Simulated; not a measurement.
# Se4Rb2Fe2, LDA +U: a self-consistent calculation at fixed positions

Program: an electronic-structure code (development build), plane waves with its own PAW datasets. The cell is a known structure type with other elements put in, then strained and with its atoms displaced. It was generated, and needn't be a real material.

## Input

Lengths are in Å, energies in eV and positions fractional. Keys for the starting density, mixing and convergence are left out.

```yaml
crystal:
  lattice:
    - [-0.030029, 5.80648, -0.041841]
    - [6.308991, -2.935985, 0.01384]
    - [3.536036, 0.029417, -6.58536]
  atoms:
    - { symbol: Se, position: [0.528153, 0.082786, 0.734349] }
    - { symbol: Se, position: [0.376392, 0.935221, 0.2968] }
    - { symbol: Rb, position: [0.165524, 0.395583, 0.370131] }
    - { symbol: Rb, position: [0.804955, 0.660906, 0.656504] }
    - { symbol: Fe, position: [0.219236, 0.971614, 0.052446], spin: 4.0 }
    - { symbol: Fe, position: [0.741265, 0.011262, 0.982257], spin: -4.0 }
    - { symbol: Se, position: [0.218197, 0.380931, 0.886839] }
    - { symbol: Se, position: [0.860344, 0.68995, 0.074621] }
kpoints:
  mp_grid: { grid: [4, 3, 3], shift: [0.5, 0.5, 0.5] }
magnetization:
  spin_polarized: true
scf:
  occupations: { method: fermi_dirac }
hamiltonian:
  pseudopotentials: { kind: paw }
  xc: lda
  hubbard:
    projectors: atomic
    sites: [{ species: Fe, l: d, u_eff: 4.51 }]
    double_counting: amf
basis:
  ecutwfc: 420
```

## Result

- Free energy: -36718.6025 eV per cell, -4589.8253 eV per atom (its zero depends on the PAW datasets)
- Energy extrapolated to zero smearing: -36718.5482 eV per cell
- Valence electrons: 114
- k-points at the start of the run: 18
- Spin: collinear
- Total spin moment of the cell: about -0.1 μB

Electrons near each atom are the smooth valence density's integral over a sphere (radii in Å: Se 1.40, Rb 1.40, Fe 1.40). The spheres may overlap, only waves up to 11 Å⁻¹ are summed, and the values aren't ionic charges. The spin moments are the program's own, from other spheres that don't overlap.

| Atom | Electrons | Spin moment, μB |
|---|---|---|
| Se 1 | 15.03 | 0.03 |
| Se 2 | 15.26 | 0.03 |
| Rb 3 | 7.45 | 0.00 |
| Rb 4 | 7.47 | 0.00 |
| Fe 5 | 16.24 | 0.26 |
| Fe 6 | 15.39 | -0.69 |
| Se 7 | 14.87 | 0.08 |
| Se 8 | 15.20 | 0.02 |

Long-wave Fourier components of the smooth valence density, as the integral over the cell of the density times exp(-iG·r), in electrons:

| h k l | d, Å | Re | Im |
|---|---|---|---|
| 0 0 1 | 6.581 | 38.0 | 1.24 |
| 0 1 1 | 5.807 | 33.6 | -2.18 |
| 0 1 0 | 5.541 | 28.7 | 5.21 |
| 1 -1 0 | 5.177 | -8.80 | -8.77 |
| 1 0 0 | 5.109 | -4.48 | -9.54 |
| 1 0 1 | 4.582 | -0.41 | -4.63 |
| 1 -1 -1 | 4.557 | 22.1 | -4.26 |
| 1 -1 1 | 3.710 | 0.75 | 2.21 |
| 0 1 2 | 3.703 | 21.8 | -0.59 |
| 1 0 -1 | 3.648 | 22.3 | 9.62 |
| 0 1 -1 | 3.499 | -2.83 | 9.68 |
| 1 -2 -1 | 3.404 | -17.5 | -0.18 |
| 1 1 1 | 3.376 | -28.4 | 3.58 |
| 0 0 2 | 3.290 | 6.44 | 1.85 |

A later search on this cell and these settings reached a state 3.4 meV per atom lower, so the state above isn't the ground state.
